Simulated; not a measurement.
# Mn2Cr4S8, a composed functional: a self-consistent calculation at fixed positions

Program: an electronic-structure code (development build), plane waves with its own PAW datasets. The cell is strained, with displaced atoms. It was generated, and needn't be a real material.

## Input

Lengths are in Å, energies in eV and positions fractional. Keys for the starting density, mixing and convergence are left out.

```yaml
crystal:
  lattice:
    - [-0.052845, 5.268709, 5.113452]
    - [5.144506, -0.044522, 5.10513]
    - [5.112176, 5.228057, -0.012192]
  atoms:
    - { symbol: Mn, position: [0.990172, 0.011488, 0.951336] }
    - { symbol: Mn, position: [0.244124, 0.267937, 0.258065] }
    - { symbol: Cr, position: [0.619086, 0.638562, 0.615912] }
    - { symbol: Cr, position: [0.13298, 0.629178, 0.6255] }
    - { symbol: Cr, position: [0.663124, 0.644884, 0.105353] }
    - { symbol: Cr, position: [0.605356, 0.171353, 0.583154] }
    - { symbol: S, position: [0.387515, 0.429548, 0.334488] }
    - { symbol: S, position: [0.402234, 0.86731, 0.87818] }
    - { symbol: S, position: [0.403587, 0.320991, 0.857341] }
    - { symbol: S, position: [0.798561, 0.395485, 0.919174] }
    - { symbol: S, position: [0.77802, 0.413898, 0.368642] }
    - { symbol: S, position: [0.872678, 0.835712, 0.834292] }
    - { symbol: S, position: [0.403333, 0.864735, 0.352511] }
    - { symbol: S, position: [0.885337, 0.878078, 0.34586] }
kpoints:
  mp_grid: { grid: [3, 3, 3], shift: [0.5, 0.0, 0.5] }
magnetization:
  spin_polarized: false
scf:
  occupations: { method: fermi_dirac }
  lower_state_search: "off"
hamiltonian:
  pseudopotentials: { kind: paw }
  xc: { exchange: { slater: 0.29, pbe: 0.71 }, correlation: pbe }
basis:
  ecutwfc: 420
```

## Result

- Free energy: -28265.7594 eV per cell, -2018.9828 eV per atom (its zero depends on the PAW datasets)
- Energy extrapolated to zero smearing: -28265.2205 eV per cell
- Valence electrons: 134
- k-points at the start of the run: 14
- Spin: not polarised

Electrons near each atom are the smooth valence density's integral over a sphere (radii in Å: Mn 1.40, Cr 1.40, S 1.32). The spheres may overlap, only waves up to 11 Å⁻¹ are summed, and the values aren't ionic charges.

| Atom | Electrons |
|---|---|
| Mn 1 | 14.20 |
| Mn 2 | 14.17 |
| Cr 3 | 12.99 |
| Cr 4 | 13.11 |
| Cr 5 | 13.97 |
| Cr 6 | 13.46 |
| S 7 | 5.33 |
| S 8 | 5.19 |
| S 9 | 5.27 |
| S 10 | 5.26 |
| S 11 | 5.62 |
| S 12 | 5.57 |
| S 13 | 5.26 |
| S 14 | 5.16 |

Long-wave Fourier components of the smooth valence density, as the integral over the cell of the density times exp(-iG·r), in electrons:

| h k l | d, Å | Re | Im |
|---|---|---|---|
| 1 0 0 | 6.019 | -9.48 | 9.51 |
| 0 1 0 | 6.006 | -8.36 | 5.94 |
| 0 0 1 | 5.957 | -4.93 | 4.23 |
| 1 1 1 | 5.938 | -8.44 | -3.27 |
| 1 0 1 | 5.270 | 6.22 | 6.42 |
| 0 1 1 | 5.154 | 0.34 | 5.35 |
| 1 1 0 | 5.115 | 0.57 | 1.48 |
| 1 -1 0 | 3.715 | 24.9 | -5.61 |
| 0 1 -1 | 3.672 | 23.3 | -1.55 |
| 2 1 1 | 3.669 | 22.6 | 0.10 |
| 1 1 2 | 3.655 | 21.0 | 3.64 |
| 1 0 -1 | 3.638 | 22.5 | 0.62 |
| 1 2 1 | 3.623 | 22.4 | -0.59 |
| 2 0 1 | 3.178 | 17.1 | 36.1 |

This state isn't known to be the ground state. Spin polarisation was switched off, and a magnetic state may lie much lower.
